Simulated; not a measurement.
# YGa3, a composed functional with spin-orbit coupling: a self-consistent calculation at fixed positions

Program: an electronic-structure code (development build), plane waves with its own PAW datasets. The cell is a known structure type with other elements put in, then strained and with its atoms displaced. It was generated, and needn't be a real material.

## Input

Lengths are in Å, energies in eV and positions fractional. Keys for the starting density, mixing and convergence are left out.

```yaml
crystal:
  lattice:
    - [0.094219, 4.084204, -0.090567]
    - [3.996564, 0.094219, -0.07875]
    - [2.136154, 2.193594, -4.662373]
  atoms:
    - { symbol: "Y", position: [0.995285, 0.999976, 0.993699] }
    - { symbol: Ga, position: [0.49808, 0.509369, 0.999238] }
    - { symbol: Ga, position: [0.750084, 0.253196, 0.495877] }
    - { symbol: Ga, position: [0.272874, 0.748834, 0.489771] }
kpoints:
  mp_grid: { grid: [3, 3, 2], shift: [0, 0, 0] }
magnetization:
  noncollinear: true
  spin_orbit: true
scf:
  occupations: { method: fermi_dirac }
hamiltonian:
  pseudopotentials: { kind: paw_fr }
  xc: { exchange: pbe, correlation: pbe, exx: { coeff: 0.444 } }
basis:
  ecutwfc: 420
```

## Result

The hybrid ran on the mesh above. Its free energy and density were then corrected to a 5×5×4 mesh, by adding the change that a PBE run showed between the two meshes.

- Free energy: -15200.4117 eV per cell, -3800.1029 eV per atom (its zero depends on the PAW datasets)
- Valence electrons: 50
- k-points at the start of the run: 10
- Spin: spinor wavefunctions, with every site's spin moment under 0.01 μB

Electrons near each atom are the smooth valence density's integral over a sphere (radii in Å: Y 1.40, Ga 1.40). The spheres may overlap, only waves up to 11 Å⁻¹ are summed, and the values aren't ionic charges.

| Atom | Electrons |
|---|---|
| Y 1 | 9.04 |
| Ga 2 | 12.06 |
| Ga 3 | 12.00 |
| Ga 4 | 12.01 |

Long-wave Fourier components of the smooth valence density, as its integral over the cell times exp(-iG·r), in electrons:

| h k l | d, Å | Re | Im |
|---|---|---|---|
| 0 0 1 | 4.572 | -3.17 | -0.62 |
| 1 0 1 | 3.786 | -2.48 | 0.27 |
| 0 1 1 | 3.710 | -2.90 | 0.83 |
| 1 0 0 | 3.665 | -5.07 | 0.18 |
| 0 1 0 | 3.608 | -3.89 | 0.59 |
| 1 1 1 | 2.919 | -3.96 | 0.57 |
| 1 -1 0 | 2.790 | -3.99 | 1.90 |
| 1 1 2 | 2.529 | 28.7 | 0.33 |
| 1 0 2 | 2.494 | -4.58 | 0.25 |
| 0 1 2 | 2.468 | -4.86 | 0.65 |
| 1 1 0 | 2.397 | 27.4 | -1.51 |
| 1 0 -1 | 2.392 | -2.62 | -0.28 |
| 1 -1 1 | 2.385 | 27.3 | 0.53 |
| 0 1 -1 | 2.379 | -4.09 | 0.35 |

This state isn't known to be the ground state.
